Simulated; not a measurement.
# Ba2Au4S4, a composed functional: a self-consistent calculation at fixed positions

Program: an electronic-structure code (development build), plane waves with its own PAW datasets. The cell is strained, with displaced atoms. It was generated, and needn't be a real material.

## Input

Lengths are in Å, energies in eV and positions fractional. Keys for the starting density, mixing and convergence are left out.

```yaml
crystal:
  lattice:
    - [0.016956, 6.193849, 0.016319]
    - [6.220653, 0.016956, -0.017]
    - [3.135815, 3.089074, -6.21806]
  atoms:
    - { symbol: Ba, position: [0.400967, 0.624053, 0.731543] }
    - { symbol: Ba, position: [0.624141, 0.400771, 0.241162] }
    - { symbol: Au, position: [0.01424, 0.480759, 0.520123] }
    - { symbol: Au, position: [0.486686, 0.992339, 0.987849] }
    - { symbol: Au, position: [0.006791, 0.986502, 0.504145] }
    - { symbol: Au, position: [0.006722, 0.986684, 0.003104] }
    - { symbol: S, position: [0.122625, 0.363041, 0.26383] }
    - { symbol: S, position: [0.382493, 0.140713, 0.729551] }
    - { symbol: S, position: [0.862285, 0.615754, 0.756918] }
    - { symbol: S, position: [0.624763, 0.887882, 0.266669] }
kpoints:
  mp_grid: { grid: [2, 2, 2], shift: [0, 0, 0] }
magnetization:
  spin_polarized: false
scf:
  occupations: { method: fermi_dirac }
hamiltonian:
  pseudopotentials: { kind: paw }
  xc:
    exchange: pbe
    correlation: pbe
    exx: { coeff: 0.337, omega: 0.152 }
basis:
  ecutwfc: 420
```

## Result

The hybrid ran on the mesh above. Its free energy and density were then corrected to a 3×3×3 mesh, by adding the change that a PBE run showed between the two meshes.

- Free energy: -68145.7507 eV per cell, -6814.5751 eV per atom (its zero depends on the PAW datasets)
- Valence electrons: 120
- k-points at the start of the run: 8
- Spin: not polarised

Electrons near each atom are the smooth valence density's integral over a sphere (radii in Å: Ba 1.40, Au 1.40, S 1.32). The spheres may overlap, only waves up to 11 Å⁻¹ are summed, and the values aren't ionic charges.

| Atom | Electrons |
|---|---|
| Ba 1 | 7.40 |
| Ba 2 | 7.38 |
| Au 3 | 18.20 |
| Au 4 | 18.05 |
| Au 5 | 18.21 |
| Au 6 | 18.05 |
| S 7 | 5.78 |
| S 8 | 5.77 |
| S 9 | 5.87 |
| S 10 | 5.56 |

Long-wave Fourier components of the smooth valence density, as its integral over the cell times exp(-iG·r), in electrons:

| h k l | d, Å | Re | Im |
|---|---|---|---|
| 0 0 1 | 6.218 | -1.77 | 3.46 |
| 0 1 1 | 5.575 | 23.2 | 1.48 |
| 1 0 0 | 5.556 | 21.7 | -2.90 |
| 0 1 0 | 5.551 | 22.1 | 1.35 |
| 1 0 1 | 5.532 | -22.6 | 1.12 |
| 1 1 1 | 4.401 | 1.00 | -4.46 |
| 1 -1 0 | 4.377 | 2.23 | -1.20 |
| 1 1 2 | 3.592 | 5.28 | -1.79 |
| 1 1 0 | 3.592 | -4.48 | -2.48 |
| 1 -1 -1 | 3.592 | -4.73 | -2.14 |
| 1 -1 1 | 3.566 | 3.91 | -6.62 |
| 0 1 2 | 3.458 | 32.1 | 6.07 |
| 1 0 -1 | 3.453 | -30.6 | 0.89 |
| 0 1 -1 | 3.441 | 30.8 | 2.90 |

This state isn't known to be the ground state.
